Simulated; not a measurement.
# Er2Cs2Se6Co2, r2SCAN: a self-consistent calculation at fixed positions

Program: an electronic-structure code (development build), plane waves with its own PAW datasets. The cell is disordered. It was generated, and needn't be a real material.

## Input

Lengths are in Å, energies in eV and positions fractional. Keys for the starting density, mixing and convergence are left out.

```yaml
crystal:
  lattice:
    - [7.025643, -0.86792, 1.19528]
    - [-1.023035, 7.171514, -0.483341]
    - [-0.3898, 0.920907, 7.618503]
  atoms:
    - { symbol: Er, position: [0.671859, 0.306897, 0.770544] }
    - { symbol: Er, position: [0.815145, 0.85374, 0.7548] }
    - { symbol: Cs, position: [0.165559, 0.580988, 0.495991] }
    - { symbol: Cs, position: [0.638246, 0.394928, 0.269894] }
    - { symbol: Se, position: [0.319465, 0.880853, 0.817614] }
    - { symbol: Se, position: [0.374626, 0.534104, 0.879034] }
    - { symbol: Se, position: [0.859692, 0.070336, 0.092165] }
    - { symbol: Se, position: [0.267006, 0.149304, 0.590436] }
    - { symbol: Se, position: [0.506258, 0.790825, 0.106025] }
    - { symbol: Se, position: [0.016021, 0.577695, 0.937776] }
    - { symbol: Co, position: [0.135453, 0.888208, 0.141012] }
    - { symbol: Co, position: [0.641149, 0.925392, 0.404939] }
kpoints:
  mp_grid: { grid: [3, 3, 3], shift: [0.0, 0.5, 0.5] }
magnetization:
  spin_polarized: false
scf:
  occupations: { method: fermi_dirac }
  lower_state_search: standard
hamiltonian:
  pseudopotentials: { kind: paw }
  xc: r2scan
basis:
  ecutwfc: 500
```

## Result

- Free energy: -78695.9462 eV per cell, -6557.9955 eV per atom (its zero depends on the PAW datasets)
- Energy extrapolated to zero smearing: -78695.3631 eV per cell
- Valence electrons: 192
- k-points at the start of the run: 14
- Spin: not polarised

Electrons near each atom are the smooth valence density's integral over a sphere (radii in Å: Er 1.40, Cs 1.40, Se 1.40, Co 1.39). The spheres may overlap, only waves up to 11 Å⁻¹ are summed, and the values aren't ionic charges.

| Atom | Electrons |
|---|---|
| Er 1 | 19.85 |
| Er 2 | 19.83 |
| Cs 3 | 6.68 |
| Cs 4 | 6.69 |
| Se 5 | 14.90 |
| Se 6 | 14.97 |
| Se 7 | 14.91 |
| Se 8 | 14.89 |
| Se 9 | 14.90 |
| Se 10 | 15.02 |
| Co 11 | 15.95 |
| Co 12 | 16.03 |

Long-wave Fourier components of the smooth valence density, as its integral over the cell times exp(-iG·r), in electrons:

| h k l | d, Å | Re | Im |
|---|---|---|---|
| 0 0 1 | 7.613 | 34.3 | 31.4 |
| 0 1 0 | 6.965 | 29.0 | 29.9 |
| 1 0 0 | 6.864 | -10.9 | 7.34 |
| 1 -1 0 | 5.747 | -9.81 | 6.31 |
| 1 0 1 | 5.438 | 13.6 | -5.89 |
| 0 1 1 | 5.387 | -1.08 | 7.06 |
| 0 1 -1 | 4.922 | -17.9 | 39.4 |
| 1 0 -1 | 4.815 | 10.7 | 1.53 |
| 1 -1 1 | 4.648 | 6.39 | 6.64 |
| 1 -1 -1 | 4.528 | -32.0 | 3.66 |
| 1 1 0 | 4.328 | 15.2 | 13.7 |
| 1 1 1 | 3.997 | 22.6 | -6.02 |
| 0 0 2 | 3.807 | -15.6 | 1.61 |
| 1 1 -1 | 3.564 | 47.8 | -0.24 |

This state isn't known to be the ground state.
